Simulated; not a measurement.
# Fe2P2O6, a composed functional: a self-consistent calculation at fixed positions

Program: an electronic-structure code (development build), plane waves with its own PAW datasets. The cell is a known structure type with other elements put in, at an estimated volume. It was generated, and needn't be a real material.

## Input

Lengths are in Å, energies in eV and positions fractional. Keys for the starting density, mixing and convergence are left out.

```yaml
crystal:
  lattice:
    - [4.69667529, 0.0, 0.0]
    - [-2.34833765, 4.0674421, 0.0]
    - [0.0, -2.71162472, 4.50490456]
  atoms:
    - { symbol: Fe, position: [0.0, 0.0, 0.0] }
    - { symbol: Fe, position: [0.5, 0.0, 0.5] }
    - { symbol: P, position: [0.25, 0.5, 0.75] }
    - { symbol: P, position: [0.75, 0.5, 0.25] }
    - { symbol: O, position: [0.5401, 0.5, 0.75] }
    - { symbol: O, position: [0.25, 0.7901, 0.75] }
    - { symbol: O, position: [0.9599, 0.2099, 0.75] }
    - { symbol: O, position: [0.4599, 0.5, 0.25] }
    - { symbol: O, position: [0.75, 0.2099, 0.25] }
    - { symbol: O, position: [0.0401, 0.7901, 0.25] }
kpoints:
  mp_grid: { grid: [5, 5, 4], shift: [0.0, 0.5, 0.0] }
magnetization:
  spin_polarized: false
scf:
  occupations: { method: fermi_dirac, width: 0.0148 }
  lower_state_search: "off"
hamiltonian:
  pseudopotentials: { kind: paw }
  xc: { exchange: r2scan, correlation: pbesol }
basis:
  ecutwfc: 500
```

## Result

- Free energy: -13912.5004 eV per cell, -1391.2500 eV per atom (its zero depends on the PAW datasets)
- Energy extrapolated to zero smearing: -13912.4958 eV per cell
- Valence electrons: 78
- k-points at the start of the run: 33
- Spin: not polarised

Electrons near each atom are the smooth valence density's integral over a sphere (radii in Å: Fe 1.40, P 1.39, O 0.95). The spheres may overlap, only waves up to 11 Å⁻¹ are summed, and the values aren't ionic charges.

| Atom | Electrons |
|---|---|
| Fe 1 | 16.23 |
| Fe 2 | 16.23 |
| P 3 | 11.48 |
| P 4 | 11.48 |
| O 5 | 6.20 |
| O 6 | 6.20 |
| O 7 | 6.20 |
| O 8 | 6.20 |
| O 9 | 6.20 |
| O 10 | 6.20 |

Long-wave Fourier components of the smooth valence density, as its integral over the cell times exp(-iG·r), in electrons:

| h k l | d, Å | Re | Im |
|---|---|---|---|
| 1 0 -1 | 3.485 | 15.7 | 0.00 |
| 0 1 0 | 3.485 | 15.7 | 0.00 |
| 1 -1 1 | 3.485 | 15.7 | 0.00 |
| 1 0 1 | 2.599 | 27.5 | 0.00 |
| 1 -1 -1 | 2.599 | 27.5 | 0.00 |
| 0 1 -2 | 2.599 | 27.5 | 0.00 |
| 1 1 -1 | 2.348 | 11.0 | 0.00 |
| 1 -2 1 | 2.348 | 11.0 | 0.00 |
| 2 -1 0 | 2.348 | 11.0 | 0.00 |
| 0 0 2 | 2.252 | -3.99 | 0.00 |
| 2 -1 -1 | 2.082 | 15.8 | 0.00 |
| 1 1 0 | 2.082 | 15.8 | 0.00 |
| 1 1 -2 | 2.082 | -15.8 | 0.00 |
| 1 -2 0 | 2.082 | -15.8 | 0.00 |

This state isn't known to be the ground state.
